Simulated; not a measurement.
# K2SiF6, PBE: a self-consistent calculation at fixed positions

Program: an electronic-structure code (development build), plane waves with its own PAW datasets. The cell is strained, with displaced atoms. It was generated, and needn't be a real material.

## Input

Lengths are in Å, energies in eV and positions fractional. Keys for the starting density, mixing and convergence are left out.

```yaml
crystal:
  lattice:
    - [0.005247, 4.155965, 4.02977]
    - [4.130729, 0.027791, 4.007226]
    - [4.096228, 4.098919, 0.062292]
  atoms:
    - { symbol: K, position: [0.247682, 0.253155, 0.25622] }
    - { symbol: K, position: [0.746052, 0.747946, 0.757422] }
    - { symbol: Si, position: [0.989242, 0.99972, 0.015084] }
    - { symbol: F, position: [0.788639, 0.204199, 0.218654] }
    - { symbol: F, position: [0.218305, 0.795551, 0.192231] }
    - { symbol: F, position: [0.201653, 0.796141, 0.782861] }
    - { symbol: F, position: [0.783143, 0.214456, 0.787364] }
    - { symbol: F, position: [0.214891, 0.197447, 0.787792] }
    - { symbol: F, position: [0.778428, 0.798055, 0.213093] }
kpoints:
  mp_grid: { grid: [4, 4, 4], shift: [0.5, 0.0, 0.0] }
magnetization:
  spin_polarized: false
scf:
  occupations: { method: fermi_dirac }
  lower_state_search: "off"
hamiltonian:
  pseudopotentials: { kind: paw }
  xc: pbe
basis:
  ecutwfc: 420
```

## Result

- Free energy: -8572.9787 eV per cell, -952.5532 eV per atom (its zero depends on the PAW datasets)
- Energy extrapolated to zero smearing: -8572.9787 eV per cell
- Valence electrons: 64
- k-points at the start of the run: 32
- Spin: not polarised

Electrons near each atom are the smooth valence density's integral over a sphere (radii in Å: K 1.40, Si 1.40, F 0.96). The spheres may overlap, only waves up to 11 Å⁻¹ are summed, and the values aren't ionic charges.

| Atom | Electrons |
|---|---|
| K 1 | 7.82 |
| K 2 | 7.82 |
| Si 3 | 7.69 |
| F 4 | 6.80 |
| F 5 | 6.81 |
| F 6 | 6.76 |
| F 7 | 6.76 |
| F 8 | 6.80 |
| F 9 | 6.82 |

Long-wave Fourier components of the smooth valence density, as its integral over the cell times exp(-iG·r), in electrons:

| h k l | d, Å | Re | Im |
|---|---|---|---|
| 1 1 1 | 4.736 | 11.7 | 0.27 |
| 1 0 0 | 4.727 | 10.5 | 0.23 |
| 0 1 0 | 4.692 | 12.6 | -0.05 |
| 0 0 1 | 4.639 | 11.3 | 0.13 |
| 1 0 1 | 4.113 | 2.99 | 0.15 |
| 0 1 1 | 4.111 | 2.89 | 1.05 |
| 1 1 0 | 3.987 | 3.12 | -0.55 |
| 1 -1 0 | 2.918 | 2.52 | -0.20 |
| 1 1 2 | 2.897 | 2.26 | -1.51 |
| 2 1 1 | 2.893 | 2.04 | -0.19 |
| 1 2 1 | 2.876 | 2.95 | -0.99 |
| 1 0 -1 | 2.848 | 1.76 | -0.57 |
| 0 1 -1 | 2.833 | 2.82 | 1.20 |
| 2 0 1 | 2.490 | -0.96 | -0.09 |

This state isn't known to be the ground state.
